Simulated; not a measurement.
# Sb4Nd3Pt7, PBE: a self-consistent calculation at fixed positions

Program: an electronic-structure code (development build), plane waves with its own PAW datasets. The cell matches entry 1532202 of the Crystallography Open Database, at 1.000 times its volume per atom.

## Input

Lengths are in Å, energies in eV and positions fractional. Keys for the starting density, mixing and convergence are left out.

```yaml
crystal:
  lattice:
    - [0.0, 4.293377, 0.0]
    - [8.220722, -2.146689, 0.0]
    - [-1.793268, 2.146689, -8.057298]
  atoms:
    - { symbol: Sb, position: [0.3629, 0.1342, 0.4084] }
    - { symbol: Sb, position: [0.6371, 0.8658, 0.5916] }
    - { symbol: Nd, position: [0.174, 0.6627, 0.3147] }
    - { symbol: Nd, position: [0.826, 0.3373, 0.6853] }
    - { symbol: Nd, position: [0.5, 0.0, 0.0] }
    - { symbol: Pt, position: [0.1703, 0.0656, 0.725] }
    - { symbol: Pt, position: [0.8297, 0.9344, 0.275] }
    - { symbol: Pt, position: [0.37658, 0.60016, 0.847] }
    - { symbol: Pt, position: [0.62342, 0.39984, 0.153] }
    - { symbol: Pt, position: [0.01363, 0.70966, 0.6824] }
    - { symbol: Pt, position: [0.98637, 0.29034, 0.3176] }
    - { symbol: Pt, position: [0.5, 0.5, 0.5] }
    - { symbol: Sb, position: [0.1714, 0.3171, 0.9743] }
    - { symbol: Sb, position: [0.8286, 0.6829, 0.0257] }
kpoints:
  mp_grid: { grid: [5, 3, 3], shift: [0.0, 0.0, 0.0] }
magnetization:
  spin_polarized: false
scf:
  occupations: { method: fermi_dirac }
  lower_state_search: "off"
hamiltonian:
  pseudopotentials: { kind: paw }
  xc: pbe
basis:
  ecutwfc: 420
```

## Result

- Free energy: -135599.1933 eV per cell, -9685.6567 eV per atom (its zero depends on the PAW datasets)
- Energy extrapolated to zero smearing: -135598.2473 eV per cell
- Valence electrons: 228
- k-points at the start of the run: 23
- Spin: not polarised

Electrons near each atom are the smooth valence density's integral over a sphere (radii in Å: Sb 1.40, Nd 1.40, Pt 1.40). The spheres may overlap, only waves up to 11 Å⁻¹ are summed, and the values aren't ionic charges.

| Atom | Electrons |
|---|---|
| Sb 1 | 13.26 |
| Sb 2 | 13.26 |
| Nd 3 | 11.59 |
| Nd 4 | 11.59 |
| Nd 5 | 11.49 |
| Pt 6 | 17.10 |
| Pt 7 | 17.10 |
| Pt 8 | 17.16 |
| Pt 9 | 17.16 |
| Pt 10 | 17.08 |
| Pt 11 | 17.08 |
| Pt 12 | 16.96 |
| Sb 13 | 13.38 |
| Sb 14 | 13.38 |

Long-wave Fourier components of the smooth valence density, as its integral over the cell times exp(-iG·r), in electrons:

| h k l | d, Å | Re | Im |
|---|---|---|---|
| 0 0 1 | 8.057 | -9.95 | 0.00 |
| 0 1 0 | 8.024 | -15.0 | 0.00 |
| 0 1 -1 | 6.426 | 10.8 | 0.00 |
| 0 1 1 | 5.153 | -27.7 | 0.00 |
| 1 0 0 | 4.072 | 2.59 | 0.00 |
| 1 -1 1 | 4.072 | 2.59 | 0.00 |
| 0 0 2 | 4.029 | -13.2 | 0.00 |
| 0 2 0 | 4.012 | 0.38 | 0.00 |
| 1 0 1 | 3.963 | 19.9 | 0.00 |
| 1 -1 0 | 3.963 | 19.9 | 0.00 |
| 0 1 -2 | 3.962 | -23.8 | 0.00 |
| 0 2 -1 | 3.950 | -25.5 | 0.00 |
| 1 -1 2 | 3.376 | -19.2 | 0.00 |
| 1 0 -1 | 3.376 | -19.2 | 0.00 |

This state isn't known to be the ground state.
